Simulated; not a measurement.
# Ag4Na2, PBE: a self-consistent calculation at fixed positions

Program: an electronic-structure code (development build), plane waves with its own PAW datasets. The cell is strained, with displaced atoms. It was generated, and needn't be a real material.

## Input

Lengths are in Å, energies in eV and positions fractional. Keys for the starting density, mixing and convergence are left out.

```yaml
crystal:
  lattice:
    - [0.009786, 4.014861, 4.105086]
    - [3.982698, 0.019626, 4.095245]
    - [4.019611, 4.041934, -0.017287]
  atoms:
    - { symbol: Ag, position: [0.634711, 0.61987, 0.641803] }
    - { symbol: Ag, position: [0.121851, 0.635423, 0.631639] }
    - { symbol: Ag, position: [0.604082, 0.648354, 0.100516] }
    - { symbol: Ag, position: [0.644237, 0.056238, 0.67374] }
    - { symbol: Na, position: [0.983667, 0.030296, 0.954232] }
    - { symbol: Na, position: [0.226762, 0.271262, 0.237358] }
kpoints:
  mp_grid: { grid: [4, 4, 4], shift: [0.0, 0.5, 0.0] }
magnetization:
  spin_polarized: true
scf:
  occupations: { method: fermi_dirac }
hamiltonian:
  pseudopotentials: { kind: paw }
  xc: pbe
basis:
  ecutwfc: 420
```

## Result

- Free energy: -33334.6681 eV per cell, -5555.7780 eV per atom (its zero depends on the PAW datasets)
- Energy extrapolated to zero smearing: -33334.6417 eV per cell
- Valence electrons: 94
- k-points at the start of the run: 32
- Spin: collinear, with every site's spin moment under 0.01 μB

Electrons near each atom are the smooth valence density's integral over a sphere (radii in Å: Ag 1.40, Na 1.40). The spheres may overlap, only waves up to 11 Å⁻¹ are summed, and the values aren't ionic charges.

| Atom | Electrons |
|---|---|
| Ag 1 | 18.09 |
| Ag 2 | 18.08 |
| Ag 3 | 18.16 |
| Ag 4 | 18.21 |
| Na 5 | 8.29 |
| Na 6 | 8.25 |

Long-wave Fourier components of the smooth valence density, as its integral over the cell times exp(-iG·r), in electrons:

| h k l | d, Å | Re | Im |
|---|---|---|---|
| 0 0 1 | 4.697 | -7.28 | 23.3 |
| 1 1 1 | 4.670 | -13.5 | -15.4 |
| 1 0 0 | 4.654 | -12.7 | 16.2 |
| 0 1 0 | 4.639 | -10.1 | 20.9 |
| 1 1 0 | 4.109 | -4.61 | -1.48 |
| 1 0 1 | 4.018 | -12.9 | 2.11 |
| 0 1 1 | 3.996 | -4.69 | 1.11 |
| 0 1 -1 | 2.875 | 15.8 | -7.59 |
| 1 0 -1 | 2.874 | 12.7 | 1.56 |
| 2 1 1 | 2.870 | 12.3 | 8.51 |
| 1 2 1 | 2.855 | 14.1 | -6.06 |
| 1 1 2 | 2.850 | 12.4 | -1.63 |
| 1 -1 0 | 2.817 | 13.7 | 11.1 |
| 1 1 -1 | 2.475 | 21.4 | -19.5 |

This state isn't known to be the ground state.
